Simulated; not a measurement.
# TlYb, a composed functional: a self-consistent calculation at fixed positions

Program: an electronic-structure code (development build), plane waves with its own PAW datasets. The cell is a known structure type with other elements put in, then strained and with its atoms displaced. It was generated, and needn't be a real material.

## Input

Lengths are in Å, energies in eV and positions fractional. Keys for the starting density, mixing and convergence are left out.

```yaml
crystal:
  lattice:
    - [3.604279, -0.01237, -0.029203]
    - [-0.01237, 3.557077, -0.011435]
    - [-0.029203, -0.011435, 3.588933]
  atoms:
    - { symbol: Tl, position: [0.482517, 0.497034, 0.502704] }
    - { symbol: Yb, position: [0.009251, 0.006237, 0.003958] }
kpoints:
  mp_grid: { grid: [3, 3, 3], shift: [0, 0, 0] }
magnetization:
  spin_polarized: false
scf:
  occupations: { method: fermi_dirac }
hamiltonian:
  pseudopotentials: { kind: paw }
  xc:
    exchange: pbe
    correlation: pbe
    exx: { coeff: 0.412, omega: 0.221 }
basis:
  ecutwfc: 420
```

## Result

The hybrid ran on the mesh above. Its free energy and density were then corrected to a 5×5×5 mesh, by adding the change that a PBE run showed between the two meshes.

- Free energy: -25243.5081 eV per cell, -12621.7541 eV per atom (its zero depends on the PAW datasets)
- Valence electrons: 37
- k-points at the start of the run: 14
- Spin: not polarised

Electrons near each atom are the smooth valence density's integral over a sphere (radii in Å: Tl 1.40, Yb 1.40). The spheres may overlap, only waves up to 11 Å⁻¹ are summed, and the values aren't ionic charges.

| Atom | Electrons |
|---|---|
| Tl 1 | 11.54 |
| Yb 2 | 22.31 |

Long-wave Fourier components of the smooth valence density, as its integral over the cell times exp(-iG·r), in electrons:

| h k l | d, Å | Re | Im |
|---|---|---|---|
| 1 0 0 | 3.604 | 9.98 | -1.98 |
| 0 0 1 | 3.588 | 9.93 | -0.31 |
| 0 1 0 | 3.557 | 9.93 | -0.87 |
| 1 0 -1 | 2.564 | 20.6 | 0.22 |
| 1 -1 0 | 2.541 | 20.5 | 0.23 |
| 0 1 -1 | 2.534 | 20.4 | -0.01 |
| 1 1 0 | 2.523 | 20.3 | -0.72 |
| 1 0 1 | 2.522 | 20.3 | -0.71 |
| 0 1 1 | 2.518 | 20.3 | -0.94 |
| 1 -1 -1 | 2.080 | 8.64 | -0.36 |
| 1 1 -1 | 2.079 | 8.63 | -1.50 |
| 1 -1 1 | 2.067 | 8.58 | -0.85 |
| 1 1 1 | 2.049 | 8.44 | -1.96 |
| 2 0 0 | 1.802 | 13.6 | -0.56 |

This state isn't known to be the ground state.
